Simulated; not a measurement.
# Ge2O6Li4N, a composed functional: a self-consistent calculation at fixed positions

Program: an electronic-structure code (development build), plane waves with its own PAW datasets. The cell is a crystal's, with a point defect. It was generated, and needn't be a real material.

## Input

Lengths are in Å, energies in eV and positions fractional. Keys for the starting density, mixing and convergence are left out.

```yaml
crystal:
  lattice:
    - [-0.021595, 5.881869, -0.057901]
    - [5.095643, -2.959913, -0.086075]
    - [0.115647, 0.051161, -4.915972]
  atoms:
    - { symbol: Ge, position: [0.171265, 0.994673, 0.511674] }
    - { symbol: Ge, position: [0.858733, 0.018606, 0.000593] }
    - { symbol: O, position: [0.125359, 0.997476, 0.135582] }
    - { symbol: O, position: [0.877924, 0.016984, 0.613197] }
    - { symbol: Li, position: [0.530112, 0.348685, 0.97595] }
    - { symbol: Li, position: [0.493816, 0.665687, 0.497786] }
    - { symbol: Li, position: [0.159927, 0.635459, 0.975442] }
    - { symbol: Li, position: [0.833544, 0.363647, 0.476368] }
    - { symbol: O, position: [0.480585, 0.307843, 0.592865] }
    - { symbol: O, position: [0.543131, 0.681373, 0.106921] }
    - { symbol: O, position: [0.186447, 0.698896, 0.597148] }
    - { symbol: O, position: [0.834785, 0.319596, 0.088519] }
    - { symbol: "N", position: [0.82432, 0.65924, 0.251966] }
kpoints:
  mp_grid: { grid: [4, 4, 4], shift: [0.0, 0.5, 0.5] }
magnetization:
  spin_polarized: false
scf:
  occupations: { method: gaussian, width: 0.034 }
  lower_state_search: "off"
hamiltonian:
  pseudopotentials: { kind: paw }
  xc: { exchange: b88, correlation: pbe }
total_charge: 2
basis:
  ecutwfc: 420
```

## Result

- Free energy: -13236.1478 eV per cell, -1018.1652 eV per atom (its zero depends on the PAW datasets)
- Energy extrapolated to zero smearing: -13236.1458 eV per cell
- Valence electrons: 79
- k-points at the start of the run: 32
- Spin: not polarised

Electrons near each atom are the smooth valence density's integral over a sphere (radii in Å: Ge 1.40, O 0.95, Li 1.40, N 1.02). The spheres may overlap, only waves up to 11 Å⁻¹ are summed, and the values aren't ionic charges.

| Atom | Electrons |
|---|---|
| Ge 1 | 13.88 |
| Ge 2 | 13.72 |
| O 3 | 5.65 |
| O 4 | 5.62 |
| Li 5 | 3.25 |
| Li 6 | 3.22 |
| Li 7 | 3.22 |
| Li 8 | 3.31 |
| O 9 | 5.53 |
| O 10 | 5.45 |
| O 11 | 5.58 |
| O 12 | 5.54 |
| N 13 | 4.23 |

Long-wave Fourier components of the smooth valence density, as its integral over the cell times exp(-iG·r), in electrons:

| h k l | d, Å | Re | Im |
|---|---|---|---|
| 1 -1 0 | 5.108 | 13.3 | -4.75 |
| 0 1 0 | 5.081 | 17.8 | 2.13 |
| 1 0 0 | 5.072 | 14.6 | 3.39 |
| 0 0 1 | 4.911 | -1.03 | -3.48 |
| 0 1 1 | 3.616 | 2.10 | 0.60 |
| 1 0 1 | 3.602 | 7.92 | 16.3 |
| 1 -1 -1 | 3.550 | 2.92 | 19.8 |
| 1 -1 1 | 3.531 | -0.98 | 14.3 |
| 1 0 -1 | 3.458 | -3.15 | 19.6 |
| 0 1 -1 | 3.452 | -4.57 | -4.34 |
| 1 -2 0 | 2.945 | 22.4 | 0.07 |
| 2 -1 0 | 2.940 | -19.1 | 3.09 |
| 1 1 0 | 2.925 | 25.9 | -3.16 |
| 1 1 1 | 2.570 | -11.0 | 8.31 |

This state isn't known to be the ground state.
